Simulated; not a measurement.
# Pb3Dy, PBE: a self-consistent calculation at fixed positions

Program: an electronic-structure code (development build), plane waves with its own PAW datasets. The cell is a known structure type with other elements put in, then strained and with its atoms displaced. It was generated, and needn't be a real material.

## Input

Lengths are in Å, energies in eV and positions fractional. Keys for the starting density, mixing and convergence are left out.

```yaml
crystal:
  lattice:
    - [4.697542, -0.065669, -0.028779]
    - [-0.065669, 4.818921, 0.128161]
    - [-0.028779, 0.128161, 4.868003]
  atoms:
    - { symbol: Pb, position: [0.991398, 0.443186, 0.519749] }
    - { symbol: Pb, position: [0.491179, 0.02289, 0.526284] }
    - { symbol: Pb, position: [0.474446, 0.480921, 0.999948] }
    - { symbol: Dy, position: [0.026271, 0.971232, 0.967377] }
kpoints:
  mp_grid: { grid: [4, 4, 4], shift: [0.0, 0.5, 0.5] }
magnetization:
  spin_polarized: false
scf:
  occupations: { method: fermi_dirac }
  lower_state_search: "off"
hamiltonian:
  pseudopotentials: { kind: paw }
  xc: pbe
basis:
  ecutwfc: 420
```

## Result

- Free energy: -46322.0791 eV per cell, -11580.5198 eV per atom (its zero depends on the PAW datasets)
- Energy extrapolated to zero smearing: -46321.6905 eV per cell
- Valence electrons: 62
- k-points at the start of the run: 32
- Spin: not polarised

Electrons near each atom are the smooth valence density's integral over a sphere (radii in Å: Pb 1.40, Dy 1.40). The spheres may overlap, only waves up to 11 Å⁻¹ are summed, and the values aren't ionic charges.

| Atom | Electrons |
|---|---|
| Pb 1 | 12.11 |
| Pb 2 | 12.12 |
| Pb 3 | 12.10 |
| Dy 4 | 17.94 |

Long-wave Fourier components of the smooth valence density, as its integral over the cell times exp(-iG·r), in electrons:

| h k l | d, Å | Re | Im |
|---|---|---|---|
| 0 0 1 | 4.863 | 5.45 | 6.43 |
| 0 1 0 | 4.812 | 5.94 | -3.61 |
| 1 0 0 | 4.696 | 5.47 | -4.36 |
| 0 1 1 | 3.514 | 4.53 | 8.89 |
| 1 -1 0 | 3.408 | 4.98 | -3.48 |
| 1 0 -1 | 3.397 | 4.34 | -6.02 |
| 1 0 1 | 3.360 | 5.32 | -1.11 |
| 0 1 -1 | 3.334 | 4.33 | 2.27 |
| 1 1 0 | 3.316 | 5.60 | -0.12 |
| 1 -1 -1 | 2.852 | 31.1 | -4.89 |
| 1 1 1 | 2.777 | 31.5 | 4.75 |
| 1 -1 1 | 2.733 | 31.3 | -3.92 |
| 1 1 -1 | 2.704 | 30.2 | 3.49 |
| 0 0 2 | 2.431 | 26.7 | 1.02 |

This state isn't known to be the ground state.
